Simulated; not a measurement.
# Mo2, r2SCAN: a self-consistent calculation at fixed positions

Program: an electronic-structure code (development build), plane waves with its own PAW datasets. The system is an isolated atom, molecule or cluster in a periodic box.

## Input

Lengths are in Å, energies in eV and positions fractional. Keys for the starting density, mixing and convergence are left out.

```yaml
crystal:
  lattice:
    - [10.74526, 0.0, 0.0]
    - [0.0, 10.476312, 0.0]
    - [0.0, 0.0, 12.14367]
  atoms:
    - { symbol: Mo, position: [0.499932, 0.159898, 0.489387] }
    - { symbol: Mo, position: [0.631259, 0.139518, 0.671422] }
kpoints:
  mp_grid: { grid: [1, 1, 1], shift: [0.0, 0.0, 0.0] }
magnetization:
  spin_polarized: false
scf:
  occupations: { method: fermi_dirac }
  lower_state_search: "off"
hamiltonian:
  pseudopotentials: { kind: paw }
  xc: r2scan
basis:
  ecutwfc: 500
```

## Result

- Free energy: -9920.4930 eV per cell, -4960.2465 eV per atom (its zero depends on the PAW datasets)
- Energy extrapolated to zero smearing: -9920.3980 eV per cell
- Valence electrons: 28
- k-points at the start of the run: 1
- Spin: not polarised

Electrons near each atom are the smooth valence density's integral over a sphere (radii in Å: Mo 1.40). The spheres may overlap, only waves up to 11 Å⁻¹ are summed, and the values aren't ionic charges.

| Atom | Electrons |
|---|---|
| Mo 1 | 12.22 |
| Mo 2 | 12.22 |

Long-wave Fourier components of the smooth valence density, as its integral over the cell times exp(-iG·r), in electrons:

| h k l | d, Å | Re | Im |
|---|---|---|---|
| 0 0 1 | 12.144 | -19.9 | 11.0 |
| 1 0 0 | 10.745 | -22.3 | 9.74 |
| 0 1 0 | 10.476 | 15.5 | -21.2 |
| 1 0 1 | 8.047 | 8.86 | -11.6 |
| 1 0 -1 | 8.047 | 24.8 | 2.32 |
| 0 1 1 | 7.932 | -2.76 | 22.0 |
| 0 1 -1 | 7.932 | -18.6 | 8.66 |
| 1 1 0 | 7.501 | -5.08 | 22.9 |
| 1 -1 0 | 7.501 | -19.2 | -11.2 |
| 1 1 1 | 6.382 | -4.22 | -14.3 |
| 1 1 -1 | 6.382 | 15.4 | -17.5 |
| 1 -1 1 | 6.382 | 12.5 | 0.29 |
| 1 -1 -1 | 6.382 | 12.2 | 20.4 |
| 0 0 2 | 6.072 | 5.50 | -8.76 |

A later search on this cell and these settings reached a state 81 meV per atom lower, so the state above isn't the ground state.
